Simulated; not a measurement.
# Yb2S2, PBE: a self-consistent calculation at fixed positions

Program: an electronic-structure code (development build), plane waves with its own PAW datasets. The cell is a known structure type with other elements put in, at an estimated volume, with no exact symmetry. It was generated, and needn't be a real material.

## Input

Lengths are in Å, energies in eV and positions fractional. Keys for the starting density, mixing and convergence are left out.

```yaml
crystal:
  lattice:
    - [0.036508, 2.775648, 2.756421]
    - [2.820354, 0.014222, 2.778707]
    - [5.692, 5.64716, -0.022848]
  atoms:
    - { symbol: Yb, position: [0.462778, 0.56893, 0.206407], spin: 0.89, spin_axis: [0.0, 0.0, 1.0] }
    - { symbol: S, position: [0.980233, 0.97735, 0.008635] }
    - { symbol: Yb, position: [0.462778, 0.56893, 0.706407], spin: 0.89, spin_axis: [1.0, 0.0, 0.0] }
    - { symbol: S, position: [0.980233, 0.97735, 0.508635] }
kpoints:
  mp_grid: { grid: [6, 6, 3], shift: [0.0, 0.5, 0.5] }
magnetization:
  noncollinear: true
  spin_orbit: false
scf:
  occupations: { method: fermi_dirac, width: 0.0251 }
hamiltonian:
  pseudopotentials: { kind: paw }
  xc: pbe
basis:
  ecutwfc: 420
```

## Result

The moments were held by a constraint that the input above leaves out: spin_locking {"lock_directions": true}.

- Free energy: -29401.8279 eV per cell, -7350.4570 eV per atom (its zero depends on the PAW datasets)
- Energy extrapolated to zero smearing: -29401.8278 eV per cell
- Valence electrons: 60
- k-points at the start of the run: 54
- Spin: spinor wavefunctions, with every site's spin moment under 0.01 μB

Electrons near each atom are the smooth valence density's integral over a sphere (radii in Å: Yb 1.40, S 1.32). The spheres may overlap, only waves up to 11 Å⁻¹ are summed, and the values aren't ionic charges.

| Atom | Electrons |
|---|---|
| Yb 1 | 22.20 |
| S 2 | 5.52 |
| Yb 3 | 22.20 |
| S 4 | 5.52 |

Long-wave Fourier components of the smooth valence density, as its integral over the cell times exp(-iG·r), in electrons:

| h k l | d, Å | Re | Im |
|---|---|---|---|
| 0 0 2 | 3.258 | -23.4 | -18.7 |
| 1 1 2 | 3.240 | -26.3 | -10.8 |
| 0 1 0 | 3.219 | -25.2 | 15.3 |
| 1 0 0 | 3.184 | -27.3 | -7.19 |
| 0 1 2 | 2.814 | 36.3 | 3.79 |
| 1 0 2 | 2.792 | 27.1 | 22.2 |
| 1 1 0 | 2.773 | 35.3 | -4.97 |
| 1 1 4 | 2.004 | 16.6 | 18.7 |
| 0 1 -2 | 1.980 | 14.6 | -19.2 |
| 1 2 2 | 1.979 | 25.0 | -1.53 |
| 1 0 -2 | 1.971 | 23.8 | -6.89 |
| 1 -1 0 | 1.960 | 19.8 | 14.4 |
| 2 1 2 | 1.956 | 20.7 | 13.2 |
| 0 1 4 | 1.704 | -15.0 | -12.2 |
